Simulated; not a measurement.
# RuC2H8, r2SCAN: a self-consistent calculation at fixed positions

Program: an electronic-structure code (development build), plane waves with its own PAW datasets. The system is an isolated atom, molecule or cluster in a periodic box.

## Input

Lengths are in Å, energies in eV and positions fractional. Keys for the starting density, mixing and convergence are left out.

```yaml
crystal:
  lattice:
    - [13.148178, 0.0, 0.0]
    - [0.0, 13.172984, 0.0]
    - [0.0, 0.0, 14.327377]
  atoms:
    - { symbol: Ru, position: [0.525893213, 0.553980172, 0.521108171] }
    - { symbol: C, position: [0.443503217, 0.514713833, 0.399118842] }
    - { symbol: H, position: [0.484916105, 0.539239217, 0.338229572] }
    - { symbol: H, position: [0.432423823, 0.431446118, 0.396187587] }
    - { symbol: H, position: [0.368563809, 0.55148284, 0.400193182] }
    - { symbol: C, position: [0.558195076, 0.419511692, 0.599837268] }
    - { symbol: H, position: [0.605954583, 0.367869767, 0.556457701] }
    - { symbol: H, position: [0.601373286, 0.439488902, 0.661770428] }
    - { symbol: H, position: [0.488654113, 0.383317418, 0.618868975] }
    - { symbol: H, position: [0.45788078, 0.632130233, 0.586610378] }
    - { symbol: H, position: [0.631436191, 0.610040256, 0.491751949] }
kpoints:
  mp_grid: { grid: [1, 1, 1], shift: [0.0, 0.0, 0.0] }
magnetization:
  spin_polarized: false
scf:
  occupations: { method: gaussian, width: 0.03 }
  lower_state_search: "off"
hamiltonian:
  pseudopotentials: { kind: paw }
  xc: r2scan
basis:
  ecutwfc: 500
```

## Result

- Free energy: -6518.8228 eV per cell, -592.6203 eV per atom (its zero depends on the PAW datasets)
- Energy extrapolated to zero smearing: -6518.8228 eV per cell
- Valence electrons: 32
- k-points at the start of the run: 1
- Spin: not polarised

Electrons near each atom are the smooth valence density's integral over a sphere (radii in Å: Ru 1.40, C 1.06, H 0.66). The spheres may overlap, only waves up to 11 Å⁻¹ are summed, and the values aren't ionic charges.

| Atom | Electrons |
|---|---|
| Ru 1 | 15.22 |
| C 2 | 4.38 |
| H 3 | 0.89 |
| H 4 | 0.85 |
| H 5 | 0.86 |
| C 6 | 4.38 |
| H 7 | 0.84 |
| H 8 | 0.88 |
| H 9 | 0.90 |
| H 10 | 0.66 |
| H 11 | 0.68 |

Long-wave Fourier components of the smooth valence density, as its integral over the cell times exp(-iG·r), in electrons:

| h k l | d, Å | Re | Im |
|---|---|---|---|
| 0 0 1 | 14.327 | -27.8 | 2.37 |
| 0 1 0 | 13.173 | -28.4 | 3.47 |
| 1 0 0 | 13.148 | -29.2 | 2.94 |
| 0 1 1 | 9.697 | 26.1 | -5.33 |
| 0 1 -1 | 9.697 | 23.3 | -2.29 |
| 1 0 1 | 9.687 | 22.4 | -5.13 |
| 1 0 -1 | 9.687 | 28.6 | -0.59 |
| 1 1 0 | 9.306 | 26.4 | -5.64 |
| 1 -1 0 | 9.306 | 25.6 | 1.00 |
| 1 1 1 | 7.804 | -21.1 | 7.97 |
| 1 1 -1 | 7.804 | -24.5 | 3.83 |
| 1 -1 1 | 7.804 | -18.7 | -0.41 |
| 1 -1 -1 | 7.804 | -26.6 | -2.22 |
| 0 0 2 | 7.164 | 18.1 | -4.32 |

This state isn't known to be the ground state.
